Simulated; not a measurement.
# Ir3YB2, LDA: a self-consistent calculation at fixed positions

Program: an electronic-structure code (development build), plane waves with its own PAW datasets. The cell is a known structure type with other elements put in, then strained and with its atoms displaced. It was generated, and needn't be a real material.

## Input

Lengths are in Å, energies in eV and positions fractional. Keys for the starting density, mixing and convergence are left out.

```yaml
crystal:
  lattice:
    - [2.404801, 4.538627, -0.034411]
    - [-2.667443, 4.690264, 0.017439]
    - [-0.031155, -0.005888, 3.183061]
  atoms:
    - { symbol: Ir, position: [0.496822, 0.517688, 0.514157] }
    - { symbol: Ir, position: [0.494914, 0.013209, 0.494542] }
    - { symbol: Ir, position: [0.0103, 0.494882, 0.489809] }
    - { symbol: "Y", position: [0.971038, 0.007796, 0.978053] }
    - { symbol: B, position: [0.336742, 0.327496, 0.973667] }
    - { symbol: B, position: [0.661172, 0.666784, 0.993515] }
kpoints:
  mp_grid: { grid: [4, 4, 6], shift: [0.0, 0.0, 0.5] }
magnetization:
  spin_polarized: false
scf:
  occupations: { method: cold, width: 0.0416 }
  lower_state_search: "off"
hamiltonian:
  pseudopotentials: { kind: paw }
  xc: lda
basis:
  ecutwfc: 420
```

## Result

- Free energy: -39038.6541 eV per cell, -6506.4424 eV per atom (its zero depends on the PAW datasets)
- Energy extrapolated to zero smearing: -39038.6544 eV per cell
- Valence electrons: 68
- k-points at the start of the run: 48
- Spin: not polarised

Electrons near each atom are the smooth valence density's integral over a sphere (radii in Å: Ir 1.40, Y 1.40, B 1.15). The spheres may overlap, only waves up to 11 Å⁻¹ are summed, and the values aren't ionic charges.

| Atom | Electrons |
|---|---|
| Ir 1 | 16.59 |
| Ir 2 | 16.65 |
| Ir 3 | 16.75 |
| Y 4 | 9.11 |
| B 5 | 3.41 |
| B 6 | 3.30 |

Long-wave Fourier components of the smooth valence density, as its integral over the cell times exp(-iG·r), in electrons:

| h k l | d, Å | Re | Im |
|---|---|---|---|
| 1 1 0 | 4.608 | -7.84 | 0.89 |
| 0 1 0 | 4.553 | -7.64 | -0.48 |
| 1 0 0 | 4.333 | -7.82 | -0.18 |
| 0 0 1 | 3.183 | -22.9 | 1.04 |
| 1 2 0 | 2.698 | -1.96 | 3.54 |
| 0 1 1 | 2.628 | 11.9 | -0.20 |
| 1 1 -1 | 2.624 | 12.0 | -1.50 |
| 1 1 1 | 2.613 | 11.8 | 2.71 |
| 1 0 -1 | 2.589 | 11.6 | 2.33 |
| 0 1 -1 | 2.589 | 11.6 | -0.16 |
| 2 1 0 | 2.561 | -2.36 | 2.68 |
| 1 0 1 | 2.542 | 11.3 | 1.18 |
| 1 -1 0 | 2.533 | -2.29 | 1.85 |
| 2 2 0 | 2.304 | 24.0 | -1.68 |

This state isn't known to be the ground state.
